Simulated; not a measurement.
# Rb2CrSe2O6, a composed functional: a self-consistent calculation at fixed positions

Program: an electronic-structure code (development build), plane waves with its own PAW datasets. The cell is a known structure type with other elements put in, at an estimated volume. It was generated, and needn't be a real material.

## Input

Lengths are in Å, energies in eV and positions fractional. Keys for the starting density, mixing and convergence are left out.

```yaml
crystal:
  lattice:
    - [5.66796741, 0.0, 0.0]
    - [-2.8339842, 4.90860442, 0.0]
    - [0.0, -3.27239897, 6.28346041]
  atoms:
    - { symbol: Rb, position: [0.80396, 0.60782, 0.41178] }
    - { symbol: Rb, position: [0.19604, 0.39218, 0.58822] }
    - { symbol: Cr, position: [0.0, 0.0, 0.0] }
    - { symbol: Se, position: [0.624, 0.2479, 0.8719] }
    - { symbol: Se, position: [0.376, 0.7521, 0.1281] }
    - { symbol: O, position: [0.74196, 0.01822, 0.76018] }
    - { symbol: O, position: [0.74196, 0.48392, 0.76018] }
    - { symbol: O, position: [0.27626, 0.01822, 0.76018] }
    - { symbol: O, position: [0.25804, 0.98178, 0.23982] }
    - { symbol: O, position: [0.72374, 0.98178, 0.23982] }
    - { symbol: O, position: [0.25804, 0.51608, 0.23982] }
kpoints:
  mp_grid: { grid: [4, 4, 3], shift: [0.0, 0.0, 0.0] }
magnetization:
  spin_polarized: false
scf:
  occupations: { method: fermi_dirac, width: 0.0636 }
  lower_state_search: "off"
hamiltonian:
  pseudopotentials: { kind: paw }
  xc:
    exchange: { pbe: { weight: 1.0, kappa: 0.47, mu: 0.2029 } }
    correlation: lyp
basis:
  ecutwfc: 420
```

## Result

- Free energy: -24162.0601 eV per cell, -2196.5509 eV per atom (its zero depends on the PAW datasets)
- Energy extrapolated to zero smearing: -24161.9550 eV per cell
- Valence electrons: 100
- k-points at the start of the run: 26
- Spin: not polarised

Electrons near each atom are the smooth valence density's integral over a sphere (radii in Å: Rb 1.40, Cr 1.40, Se 1.40, O 0.95). The spheres may overlap, only waves up to 11 Å⁻¹ are summed, and the values aren't ionic charges.

| Atom | Electrons |
|---|---|
| Rb 1 | 7.49 |
| Rb 2 | 7.49 |
| Cr 3 | 12.84 |
| Se 4 | 17.09 |
| Se 5 | 17.09 |
| O 6 | 5.75 |
| O 7 | 5.75 |
| O 8 | 5.76 |
| O 9 | 5.75 |
| O 10 | 5.76 |
| O 11 | 5.75 |

Long-wave Fourier components of the smooth valence density, as its integral over the cell times exp(-iG·r), in electrons:

| h k l | d, Å | Re | Im |
|---|---|---|---|
| 0 0 1 | 6.284 | 21.9 | 0.00 |
| 1 -1 0 | 4.750 | -5.79 | 0.00 |
| 0 1 -1 | 4.750 | -5.77 | 0.00 |
| 1 0 0 | 4.750 | -5.77 | 0.00 |
| 1 0 -1 | 4.354 | 12.6 | 0.00 |
| 0 1 0 | 4.354 | 12.6 | 0.00 |
| 1 -1 1 | 4.354 | 12.6 | 0.00 |
| 1 -1 -1 | 3.400 | -20.5 | 0.00 |
| 1 0 1 | 3.400 | -20.5 | 0.00 |
| 0 1 -2 | 3.400 | -20.5 | 0.00 |
| 0 0 2 | 3.142 | -14.5 | 0.00 |
| 0 1 1 | 2.990 | 36.2 | 0.00 |
| 1 0 -2 | 2.990 | 36.2 | 0.00 |
| 1 -1 2 | 2.990 | 36.2 | 0.00 |

This state isn't known to be the ground state.
